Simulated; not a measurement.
# Ni4Dy4Sn4, PBE: a self-consistent calculation at fixed positions

Program: an electronic-structure code (development build), plane waves with its own PAW datasets. The cell is strained, with displaced atoms. It was generated, and needn't be a real material.

## Input

Lengths are in Å, energies in eV and positions fractional. Keys for the starting density, mixing and convergence are left out.

```yaml
crystal:
  lattice:
    - [6.935406, -0.010099, 0.016559]
    - [-0.00632, 4.430051, -0.088401]
    - [0.017813, -0.151963, 8.012061]
  atoms:
    - { symbol: Ni, position: [0.19461, 0.234946, 0.098607] }
    - { symbol: Ni, position: [0.304474, 0.746174, 0.607409] }
    - { symbol: Ni, position: [0.698467, 0.261401, 0.38526] }
    - { symbol: Ni, position: [0.804046, 0.742102, 0.900505] }
    - { symbol: Dy, position: [0.005842, 0.25254, 0.69356] }
    - { symbol: Dy, position: [0.492841, 0.718504, 0.1914] }
    - { symbol: Dy, position: [0.500579, 0.241073, 0.807428] }
    - { symbol: Dy, position: [0.011164, 0.747729, 0.275497] }
    - { symbol: Sn, position: [0.31173, 0.242426, 0.407226] }
    - { symbol: Sn, position: [0.197893, 0.742441, 0.91236] }
    - { symbol: Sn, position: [0.813996, 0.265389, 0.0969] }
    - { symbol: Sn, position: [0.697644, 0.758429, 0.588726] }
kpoints:
  mp_grid: { grid: [3, 4, 3], shift: [0.0, 0.5, 0.0] }
magnetization:
  spin_polarized: false
scf:
  occupations: { method: fermi_dirac }
  lower_state_search: "off"
hamiltonian:
  pseudopotentials: { kind: paw }
  xc: pbe
basis:
  ecutwfc: 420
```

## Result

- Free energy: -89869.5785 eV per cell, -7489.1315 eV per atom (its zero depends on the PAW datasets)
- Energy extrapolated to zero smearing: -89868.0055 eV per cell
- Valence electrons: 208
- k-points at the start of the run: 18
- Spin: not polarised

Electrons near each atom are the smooth valence density's integral over a sphere (radii in Å: Ni 1.38, Dy 1.40, Sn 1.40). The spheres may overlap, only waves up to 11 Å⁻¹ are summed, and the values aren't ionic charges.

| Atom | Electrons |
|---|---|
| Ni 1 | 17.68 |
| Ni 2 | 17.58 |
| Ni 3 | 17.63 |
| Ni 4 | 17.57 |
| Dy 5 | 17.93 |
| Dy 6 | 17.96 |
| Dy 7 | 17.95 |
| Dy 8 | 17.96 |
| Sn 9 | 12.44 |
| Sn 10 | 12.51 |
| Sn 11 | 12.52 |
| Sn 12 | 12.40 |

Long-wave Fourier components of the smooth valence density, as its integral over the cell times exp(-iG·r), in electrons:

| h k l | d, Å | Re | Im |
|---|---|---|---|
| 0 0 1 | 8.007 | 5.28 | -2.30 |
| 1 0 0 | 6.935 | 0.45 | -2.59 |
| 1 0 1 | 5.254 | 11.0 | -1.55 |
| 1 0 -1 | 5.231 | 9.58 | 0.70 |
| 0 1 0 | 4.428 | -3.97 | -0.14 |
| 0 0 2 | 4.004 | -16.6 | -5.21 |
| 0 1 -1 | 3.940 | 1.62 | -0.51 |
| 0 1 1 | 3.812 | -3.74 | 5.51 |
| 1 -1 0 | 3.737 | 0.17 | -2.68 |
| 1 1 0 | 3.727 | 2.68 | -3.17 |
| 1 0 2 | 3.474 | -23.8 | -5.93 |
| 2 0 0 | 3.468 | -17.5 | 0.26 |
| 1 0 -2 | 3.461 | 20.6 | 5.58 |
| 1 -1 1 | 3.433 | 11.2 | -4.43 |

This state isn't known to be the ground state.
